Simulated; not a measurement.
# Pd2O4Ag4, a composed functional: a self-consistent calculation at fixed positions

Program: an electronic-structure code (development build), plane waves with its own PAW datasets. The cell is a slab in vacuum. It was generated, and needn't be a real material.

## Input

Lengths are in Å, energies in eV and positions fractional. Keys for the starting density, mixing and convergence are left out.

```yaml
crystal:
  lattice:
    - [4.518568, 0.0, 0.0]
    - [2.285187, 5.176346, 0.0]
    - [0.0, 0.0, 21.63570353]
  atoms:
    - { symbol: Pd, position: [0.936727, 0.089517, 0.48680835] }
    - { symbol: Pd, position: [0.830142, 0.311128, 0.60713087] }
    - { symbol: O, position: [0.845104, 0.33826, 0.39850251] }
    - { symbol: O, position: [0.720877, 0.514136, 0.53236621] }
    - { symbol: O, position: [0.083074, 0.802344, 0.42663233] }
    - { symbol: O, position: [0.994001, 0.020667, 0.56988752] }
    - { symbol: Ag, position: [0.338712, 0.305043, 0.39286913] }
    - { symbol: Ag, position: [0.205998, 0.46037, 0.53387567] }
    - { symbol: Ag, position: [0.624831, 0.771266, 0.43036469] }
    - { symbol: Ag, position: [0.53334, 0.974825, 0.56416855] }
kpoints:
  mp_grid: { grid: [4, 4, 1], shift: [0.0, 0.0, 0.0] }
magnetization:
  spin_polarized: false
scf:
  occupations: { method: gaussian, width: 0.0508 }
  lower_state_search: "off"
hamiltonian:
  pseudopotentials: { kind: paw }
  xc: { exchange: b88, correlation: pbe }
efield:
  axis: 3
  dipole_correction: true
basis:
  ecutwfc: 420
```

## Result

- Free energy: -46676.7485 eV per cell, -4667.6749 eV per atom (its zero depends on the PAW datasets)
- Energy extrapolated to zero smearing: -46676.7435 eV per cell
- Valence electrons: 136
- k-points at the start of the run: 10
- Spin: not polarised

Electrons near each atom are the smooth valence density's integral over a sphere (radii in Å: Pd 1.40, O 0.95, Ag 1.40). The spheres may overlap, only waves up to 11 Å⁻¹ are summed, and the values aren't ionic charges.

| Atom | Electrons |
|---|---|
| Pd 1 | 17.63 |
| Pd 2 | 17.99 |
| O 3 | 5.44 |
| O 4 | 5.59 |
| O 5 | 5.50 |
| O 6 | 5.88 |
| Ag 7 | 17.87 |
| Ag 8 | 18.09 |
| Ag 9 | 17.95 |
| Ag 10 | 18.06 |

Long-wave Fourier components of the smooth valence density, as its integral over the cell times exp(-iG·r), in electrons:

| h k l | d, Å | Re | Im |
|---|---|---|---|
| 0 0 1 | 21.636 | -121 | -1.24 |
| 0 0 2 | 10.818 | 80.5 | 0.65 |
| 0 0 3 | 7.212 | -31.3 | 2.66 |
| 0 0 4 | 5.409 | -10.3 | -8.20 |
| 0 1 0 | 5.176 | 3.02 | -22.7 |
| 0 1 1 | 5.034 | 0.78 | 20.2 |
| 0 1 -1 | 5.034 | -9.19 | 14.4 |
| 0 1 2 | 4.669 | -2.67 | -8.52 |
| 0 1 -2 | 4.669 | 16.2 | 0.11 |
| 0 0 5 | 4.327 | 33.0 | 14.3 |
| 0 1 3 | 4.205 | 4.37 | -5.82 |
| 0 1 -3 | 4.205 | -21.1 | -12.0 |
| 1 1 0 | 4.149 | -9.80 | -3.46 |
| 1 0 0 | 4.134 | 1.90 | 11.0 |

This state isn't known to be the ground state.
